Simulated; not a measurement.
# Mn2Mo2O6, a composed functional: a self-consistent calculation at fixed positions

Program: an electronic-structure code (development build), plane waves with its own PAW datasets. The cell is a known structure type with other elements put in, at an estimated volume. It was generated, and needn't be a real material.

## Input

Lengths are in Å, energies in eV and positions fractional. Keys for the starting density, mixing and convergence are left out.

```yaml
crystal:
  lattice:
    - [2.589451, 4.485059, 0.0]
    - [-2.589451, 4.485059, 0.0]
    - [-2.589451, 1.495016, 4.543773]
  atoms:
    - { symbol: Mn, position: [0.27616, 0.44768, 0.82848] }
    - { symbol: Mn, position: [0.77616, 0.44768, 0.32848] }
    - { symbol: Mo, position: [0.0, 0.0, 0.0] }
    - { symbol: Mo, position: [0.5, 0.0, 0.5] }
    - { symbol: O, position: [0.1235, 0.1558, 0.1902] }
    - { symbol: O, position: [0.7207, 0.9333, 0.1902] }
    - { symbol: O, position: [0.346, 0.5305, 0.1902] }
    - { symbol: O, position: [0.2207, 0.1558, 0.6902] }
    - { symbol: O, position: [0.846, 0.9333, 0.6902] }
    - { symbol: O, position: [0.6235, 0.5305, 0.6902] }
kpoints:
  mp_grid: { grid: [4, 5, 4], shift: [0.0, 0.0, 0.0] }
magnetization:
  spin_polarized: false
scf:
  occupations: { method: tetrahedron }
  lower_state_search: "off"
hamiltonian:
  pseudopotentials: { kind: paw }
  xc: { exchange: { rpw86: 0.6, pbe: 0.4 }, correlation: lda }
basis:
  ecutwfc: 420
```

## Result

- Free energy: -21403.4439 eV per cell, -2140.3444 eV per atom (its zero depends on the PAW datasets)
- Valence electrons: 94
- k-points at the start of the run: 42
- Spin: not polarised

Electrons near each atom are the smooth valence density's integral over a sphere (radii in Å: Mn 1.40, Mo 1.40, O 0.95). The spheres may overlap, only waves up to 11 Å⁻¹ are summed, and the values aren't ionic charges.

| Atom | Electrons |
|---|---|
| Mn 1 | 14.44 |
| Mn 2 | 14.44 |
| Mo 3 | 13.67 |
| Mo 4 | 13.67 |
| O 5 | 5.84 |
| O 6 | 5.84 |
| O 7 | 5.84 |
| O 8 | 5.84 |
| O 9 | 5.84 |
| O 10 | 5.84 |

Long-wave Fourier components of the smooth valence density, as its integral over the cell times exp(-iG·r), in electrons:

| h k l | d, Å | Re | Im |
|---|---|---|---|
| 1 1 1 | 3.747 | 1.21 | 9.80 |
| 1 0 -1 | 3.747 | 1.21 | -9.80 |
| 0 1 0 | 3.747 | 1.21 | -9.80 |
| 0 1 2 | 2.713 | 24.9 | -13.4 |
| 1 1 -1 | 2.713 | 24.9 | 13.4 |
| 1 0 1 | 2.713 | 24.9 | -13.4 |
| 2 1 0 | 2.590 | 21.1 | 0.00 |
| 1 2 1 | 2.590 | 21.1 | 0.00 |
| 1 -1 -1 | 2.590 | 21.1 | 0.00 |
| 0 0 2 | 2.272 | -14.3 | -0.45 |
| 2 1 -1 | 2.250 | 14.9 | -5.86 |
| 1 2 0 | 2.250 | -14.9 | 5.87 |
| 1 2 2 | 2.250 | 14.9 | 5.87 |
| 1 -1 -2 | 2.250 | -14.9 | 5.87 |

This state isn't known to be the ground state.
